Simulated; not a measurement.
# Ni2Br4Se4, LDA +U: a self-consistent calculation at fixed positions

Program: an electronic-structure code (development build), plane waves with its own PAW datasets. The cell is a known structure type with other elements put in, at an estimated volume. It was generated, and needn't be a real material.

## Input

Lengths are in Å, energies in eV and positions fractional. Keys for the starting density, mixing and convergence are left out.

```yaml
crystal:
  lattice:
    - [6.593128, 0.0, 0.0]
    - [-3.28225, 5.754397, 0.0]
    - [-2.686207, 1.628309, 6.586276]
  atoms:
    - { symbol: Ni, position: [0.2534, 0.1276, 0.0003] }
    - { symbol: Ni, position: [0.7466, 0.8724, 0.9997] }
    - { symbol: Br, position: [0.6519, 0.2339, 0.2301] }
    - { symbol: Br, position: [0.3481, 0.7661, 0.7699] }
    - { symbol: Br, position: [0.5222, 0.3506, 0.77] }
    - { symbol: Br, position: [0.4778, 0.6494, 0.23] }
    - { symbol: Se, position: [0.0388, 0.7822, 0.1332] }
    - { symbol: Se, position: [0.9612, 0.2178, 0.8668] }
    - { symbol: Se, position: [0.0907, 0.1692, 0.3254] }
    - { symbol: Se, position: [0.9093, 0.8308, 0.6746] }
kpoints:
  mp_grid: { grid: [3, 3, 3], shift: [0.0, 0.5, 0.0] }
magnetization:
  spin_polarized: true
scf:
  occupations: { method: gaussian, width: 0.0238 }
hamiltonian:
  pseudopotentials: { kind: paw }
  xc: lda
  hubbard:
    projectors: all-electron-ortho-atomic
    sites: [{ species: Ni, l: d, u_eff: 2.5 }]
    double_counting: amf
basis:
  ecutwfc: 420
```

## Result

- Free energy: -43852.0925 eV per cell, -4385.2093 eV per atom (its zero depends on the PAW datasets)
- Energy extrapolated to zero smearing: -43852.0910 eV per cell
- Valence electrons: 128
- k-points at the start of the run: 14
- Spin: collinear, with every site's spin moment under 0.01 μB

Electrons near each atom are the smooth valence density's integral over a sphere (radii in Å: Ni 1.38, Br 1.40, Se 1.40). The spheres may overlap, only waves up to 11 Å⁻¹ are summed, and the values aren't ionic charges.

| Atom | Electrons |
|---|---|
| Ni 1 | 18.20 |
| Ni 2 | 18.20 |
| Br 3 | 5.97 |
| Br 4 | 5.97 |
| Br 5 | 5.99 |
| Br 6 | 5.99 |
| Se 7 | 15.30 |
| Se 8 | 15.30 |
| Se 9 | 14.55 |
| Se 10 | 14.55 |

Long-wave Fourier components of the smooth valence density, as its integral over the cell times exp(-iG·r), in electrons:

| h k l | d, Å | Re | Im |
|---|---|---|---|
| 0 0 1 | 6.586 | 42.6 | 0.00 |
| 0 1 0 | 5.586 | 36.8 | 0.00 |
| 1 0 0 | 5.579 | 33.1 | 0.00 |
| 1 -1 -1 | 5.323 | 15.4 | 0.00 |
| 1 -1 0 | 5.158 | 41.6 | 0.00 |
| 0 1 1 | 4.877 | 16.0 | 0.00 |
| 1 0 -1 | 4.829 | 15.8 | 0.00 |
| 1 0 1 | 3.850 | -6.22 | 0.00 |
| 0 1 -1 | 3.831 | 20.8 | 0.00 |
| 1 -1 -2 | 3.555 | 43.2 | 0.00 |
| 1 -1 1 | 3.411 | 5.00 | 0.00 |
| 1 1 0 | 3.319 | -2.39 | 0.00 |
| 1 -2 -1 | 3.300 | 8.16 | 0.00 |
| 0 0 2 | 3.293 | -0.04 | 0.00 |

This state isn't known to be the ground state.
